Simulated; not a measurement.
# MnO2, a composed functional: a self-consistent calculation at fixed positions

Program: an electronic-structure code (development build), plane waves with its own PAW datasets. The cell is a known structure type with other elements put in, then strained and with its atoms displaced. It was generated, and needn't be a real material.

## Input

Lengths are in Å, energies in eV and positions fractional. Keys for the starting density, mixing and convergence are left out.

```yaml
crystal:
  lattice:
    - [-0.003026, 2.320252, 2.346937]
    - [2.346161, 0.003899, 2.340012]
    - [2.345859, 2.313025, 0.004201]
  atoms:
    - { symbol: Mn, position: [1.2e-05, 0.993456, 0.995686], spin: 4.5 }
    - { symbol: O, position: [0.221068, 0.247262, 0.278905], spin: 0.0 }
    - { symbol: O, position: [0.751483, 0.75071, 0.742241], spin: 0.0 }
kpoints:
  mp_grid: { grid: [7, 7, 7], shift: [0, 0, 0] }
magnetization:
  spin_polarized: true
scf:
  occupations: { method: gaussian, width: 0.0805 }
hamiltonian:
  pseudopotentials: { kind: paw }
  xc: { preset: r2scan0, exx: 0.278 }
basis:
  ecutwfc: 500
```

## Result

- Free energy: -5036.6735 eV per cell, -1678.8912 eV per atom (its zero depends on the PAW datasets)
- Energy extrapolated to zero smearing: -5036.6735 eV per cell
- Valence electrons: 27
- k-points at the start of the run: 172
- Spin: collinear
- Total spin moment of the cell: about 3.0 μB

Electrons near each atom are the smooth valence density's integral over a sphere (radii in Å: Mn 1.40, O 0.95). The spheres may overlap, only waves up to 11 Å⁻¹ are summed, and the values aren't ionic charges. The spin moments are the program's own, from other spheres that don't overlap.

| Atom | Electrons | Spin moment, μB |
|---|---|---|
| Mn 1 | 15.17 | 3.37 |
| O 2 | 5.75 | -0.43 |
| O 3 | 5.75 | -0.42 |

Long-wave Fourier components of the smooth valence density, as its integral over the cell times exp(-iG·r), in electrons:

| h k l | d, Å | Re | Im |
|---|---|---|---|
| 1 0 0 | 2.702 | 10.3 | 0.09 |
| 1 1 1 | 2.697 | 9.60 | 0.64 |
| 0 1 0 | 2.692 | 9.61 | 0.38 |
| 0 0 1 | 2.691 | 8.59 | 0.31 |
| 0 1 1 | 2.348 | 1.27 | 1.04 |
| 1 1 0 | 2.341 | 1.32 | -0.33 |
| 1 0 1 | 2.315 | 1.28 | 0.08 |
| 1 0 -1 | 1.659 | 10.3 | 0.49 |
| 1 2 1 | 1.657 | 10.5 | 0.81 |
| 2 1 1 | 1.650 | 10.3 | 0.89 |
| 1 -1 0 | 1.649 | 10.3 | 0.10 |
| 1 1 2 | 1.647 | 10.4 | 0.40 |
| 0 1 -1 | 1.642 | 10.3 | 0.40 |
| 1 -1 -1 | 1.415 | 4.07 | -0.43 |

This state isn't known to be the ground state.
